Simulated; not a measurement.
# Rh2Fe2Dy, RPBE: a self-consistent calculation at fixed positions

Program: an electronic-structure code (development build), plane waves with its own PAW datasets. The cell is a known structure type with other elements put in, then strained and with its atoms displaced. It was generated, and needn't be a real material.

## Input

Lengths are in Å, energies in eV and positions fractional. Keys for the starting density, mixing and convergence are left out.

```yaml
crystal:
  lattice:
    - [0.011154, 3.928067, 0.071608]
    - [3.746736, 0.011154, 0.029685]
    - [1.842293, 1.881195, -4.711195]
  atoms:
    - { symbol: Rh, position: [0.769695, 0.26414, 0.473581] }
    - { symbol: Rh, position: [0.244647, 0.785188, 0.471827] }
    - { symbol: Fe, position: [0.365685, 0.383023, 0.237922] }
    - { symbol: Fe, position: [0.676046, 0.608943, 0.756748] }
    - { symbol: Dy, position: [0.984088, 0.014251, 0.006122] }
kpoints:
  mp_grid: { grid: [5, 5, 4], shift: [0.0, 0.0, 0.0] }
magnetization:
  spin_polarized: false
scf:
  occupations: { method: fermi_dirac }
  lower_state_search: "off"
hamiltonian:
  pseudopotentials: { kind: paw }
  xc: rpbe
basis:
  ecutwfc: 420
```

## Result

- Free energy: -32402.2062 eV per cell, -6480.4412 eV per atom (its zero depends on the PAW datasets)
- Energy extrapolated to zero smearing: -32401.7801 eV per cell
- Valence electrons: 86
- k-points at the start of the run: 51
- Spin: not polarised

Electrons near each atom are the smooth valence density's integral over a sphere (radii in Å: Rh 1.40, Fe 1.40, Dy 1.40). The spheres may overlap, only waves up to 11 Å⁻¹ are summed, and the values aren't ionic charges.

| Atom | Electrons |
|---|---|
| Rh 1 | 16.89 |
| Rh 2 | 16.97 |
| Fe 3 | 16.96 |
| Fe 4 | 16.49 |
| Dy 5 | 18.12 |

Long-wave Fourier components of the smooth valence density, as its integral over the cell times exp(-iG·r), in electrons:

| h k l | d, Å | Re | Im |
|---|---|---|---|
| 0 0 1 | 4.759 | -9.62 | -5.38 |
| 1 0 0 | 3.677 | 2.19 | 3.24 |
| 1 0 1 | 3.583 | -9.29 | 3.08 |
| 0 1 0 | 3.505 | -3.30 | -1.99 |
| 0 1 1 | 3.468 | -4.80 | -2.54 |
| 1 1 1 | 2.718 | 13.3 | -1.67 |
| 1 -1 0 | 2.703 | 12.8 | -3.18 |
| 1 0 -1 | 2.513 | 25.6 | -0.57 |
| 0 1 -1 | 2.440 | 21.6 | -0.04 |
| 1 0 2 | 2.425 | 21.2 | -0.17 |
| 0 1 2 | 2.403 | 24.6 | -0.81 |
| 1 1 0 | 2.398 | 25.0 | -3.05 |
| 0 0 2 | 2.380 | 6.86 | 4.24 |
| 1 -1 -1 | 2.365 | 22.7 | 2.02 |

This state isn't known to be the ground state.
